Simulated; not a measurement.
# CuC2N2S2, PBE: a self-consistent calculation at fixed positions

Program: an electronic-structure code (development build), plane waves with its own PAW datasets. The cell matches entry 1559345 of the Crystallography Open Database, at 1.035 times its volume per atom.

## Input

Lengths are in Å, energies in eV and positions fractional. Keys for the starting density, mixing and convergence are left out.

```yaml
crystal:
  lattice:
    - [3.960644, 0.0, 0.0]
    - [1.679468, 5.24643, 0.0]
    - [0.527198, 1.1177, 6.011218]
  atoms:
    - { symbol: Cu, position: [0.0, 0.0, 0.0] }
    - { symbol: C, position: [0.22451, 0.51547, 0.78756] }
    - { symbol: C, position: [0.77549, 0.48453, 0.21244] }
    - { symbol: "N", position: [0.84415, 0.28463, 0.15861] }
    - { symbol: "N", position: [0.15585, 0.71537, 0.84139] }
    - { symbol: S, position: [0.32667, 0.22294, 0.71543] }
    - { symbol: S, position: [0.67333, 0.77706, 0.28457] }
kpoints:
  mp_grid: { grid: [5, 4, 3], shift: [0.5, 0.0, 0.5] }
magnetization:
  spin_polarized: false
scf:
  occupations: { method: fermi_dirac }
  lower_state_search: "off"
hamiltonian:
  pseudopotentials: { kind: paw }
  xc: pbe
basis:
  ecutwfc: 420
```

## Result

- Free energy: -9697.0125 eV per cell, -1385.2875 eV per atom (its zero depends on the PAW datasets)
- Energy extrapolated to zero smearing: -9696.9615 eV per cell
- Valence electrons: 49
- k-points at the start of the run: 31
- Spin: not polarised

Electrons near each atom are the smooth valence density's integral over a sphere (radii in Å: Cu 1.40, C 1.06, N 1.02, S 1.32). The spheres may overlap, only waves up to 11 Å⁻¹ are summed, and the values aren't ionic charges.

| Atom | Electrons |
|---|---|
| Cu 1 | 18.73 |
| C 2 | 4.83 |
| C 3 | 4.83 |
| N 4 | 5.38 |
| N 5 | 5.38 |
| S 6 | 5.55 |
| S 7 | 5.55 |

Long-wave Fourier components of the smooth valence density, as the integral over the cell of the density times exp(-iG·r), in electrons:

| h k l | d, Å | Re | Im |
|---|---|---|---|
| 0 0 1 | 6.011 | 21.9 | 0.00 |
| 0 1 0 | 5.158 | 10.3 | 0.00 |
| 0 1 1 | 4.325 | 14.2 | 0.00 |
| 1 0 0 | 3.771 | 17.8 | 0.00 |
| 0 1 -1 | 3.603 | 13.5 | 0.00 |
| 1 1 0 | 3.590 | 14.1 | 0.00 |
| 1 1 1 | 3.313 | 7.98 | 0.00 |
| 1 0 1 | 3.234 | 32.1 | 0.00 |
| 1 0 -1 | 3.156 | 3.42 | 0.00 |
| 0 0 2 | 3.006 | 3.15 | 0.00 |
| 1 1 -1 | 2.893 | 27.1 | 0.00 |
| 0 1 2 | 2.832 | 9.85 | 0.00 |
| 1 -1 0 | 2.690 | 10.4 | 0.00 |
| 0 2 0 | 2.579 | 7.89 | 0.00 |

This state isn't known to be the ground state.
